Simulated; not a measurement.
# Ce2H4Ca2Si2Ni4, PBE: a self-consistent calculation at fixed positions

Program: an electronic-structure code (development build), plane waves with its own PAW datasets. The cell is a stack of two films. It was generated, and needn't be a real material.

## Input

Lengths are in Å, energies in eV and positions fractional. Keys for the starting density, mixing and convergence are left out.

```yaml
crystal:
  lattice:
    - [3.913377, 0.036709, 0.026705]
    - [1.924896, -3.41464, -0.050238]
    - [0.113739, 0.312739, 16.862258]
  atoms:
    - { symbol: Ce, position: [0.929869, 0.421951, 0.093884] }
    - { symbol: Ce, position: [0.220027, 0.739641, 0.292928] }
    - { symbol: H, position: [0.222993, 0.722047, 0.129593] }
    - { symbol: H, position: [0.603036, 0.099169, 0.331234] }
    - { symbol: H, position: [0.54517, 0.13797, 0.034295] }
    - { symbol: H, position: [0.924036, 0.419839, 0.223363] }
    - { symbol: Ca, position: [0.464508, 0.638559, 0.915562] }
    - { symbol: Ca, position: [0.768134, 0.001914, 0.617714] }
    - { symbol: Si, position: [0.042689, 0.329955, 0.747161] }
    - { symbol: Si, position: [0.051475, 0.338208, 0.462025] }
    - { symbol: Ni, position: [0.500705, 0.686539, 0.728531] }
    - { symbol: Ni, position: [0.65723, 0.062903, 0.434839] }
    - { symbol: Ni, position: [0.43222, 0.628389, 0.477841] }
    - { symbol: Ni, position: [0.746749, 0.871994, 0.780409] }
kpoints:
  mp_grid: { grid: [5, 5, 1], shift: [0.0, 0.5, 0.5] }
magnetization:
  spin_polarized: false
scf:
  occupations: { method: fermi_dirac }
  lower_state_search: "off"
hamiltonian:
  pseudopotentials: { kind: paw }
  xc: pbe
basis:
  ecutwfc: 420
```

## Result

- Free energy: -41478.2218 eV per cell, -2962.7301 eV per atom (its zero depends on the PAW datasets)
- Energy extrapolated to zero smearing: -41477.9032 eV per cell
- Valence electrons: 128
- k-points at the start of the run: 13
- Spin: not polarised

Electrons near each atom are the smooth valence density's integral over a sphere (radii in Å: Ce 1.40, H 0.66, Ca 1.40, Si 1.40, Ni 1.38). The spheres may overlap, only waves up to 11 Å⁻¹ are summed, and the values aren't ionic charges.

| Atom | Electrons |
|---|---|
| Ce 1 | 9.33 |
| Ce 2 | 9.26 |
| H 3 | 0.67 |
| H 4 | 0.69 |
| H 5 | 0.63 |
| H 6 | 0.66 |
| Ca 7 | 8.38 |
| Ca 8 | 8.51 |
| Si 9 | 4.58 |
| Si 10 | 3.98 |
| Ni 11 | 19.81 |
| Ni 12 | 18.35 |
| Ni 13 | 18.26 |
| Ni 14 | 19.70 |

Long-wave Fourier components of the smooth valence density, as its integral over the cell times exp(-iG·r), in electrons:

| h k l | d, Å | Re | Im |
|---|---|---|---|
| 0 0 1 | 16.852 | -27.8 | 19.7 |
| 0 0 2 | 8.426 | -5.00 | 14.4 |
| 0 0 3 | 5.617 | -15.3 | -44.3 |
| 0 0 4 | 4.213 | 27.5 | 15.5 |
| 0 1 0 | 3.431 | 3.48 | 33.0 |
| 1 0 0 | 3.426 | -32.9 | 21.9 |
| 0 1 -1 | 3.386 | 11.2 | -8.23 |
| 1 0 1 | 3.377 | 1.60 | -19.6 |
| 1 1 0 | 3.373 | 10.9 | 3.85 |
| 0 0 5 | 3.370 | -13.2 | -5.09 |
| 0 1 1 | 3.338 | -32.6 | 1.85 |
| 1 0 -1 | 3.338 | 35.6 | 9.84 |
| 1 1 -1 | 3.311 | -18.9 | -7.62 |
| 1 1 1 | 3.303 | -6.16 | -20.6 |

This state isn't known to be the ground state.
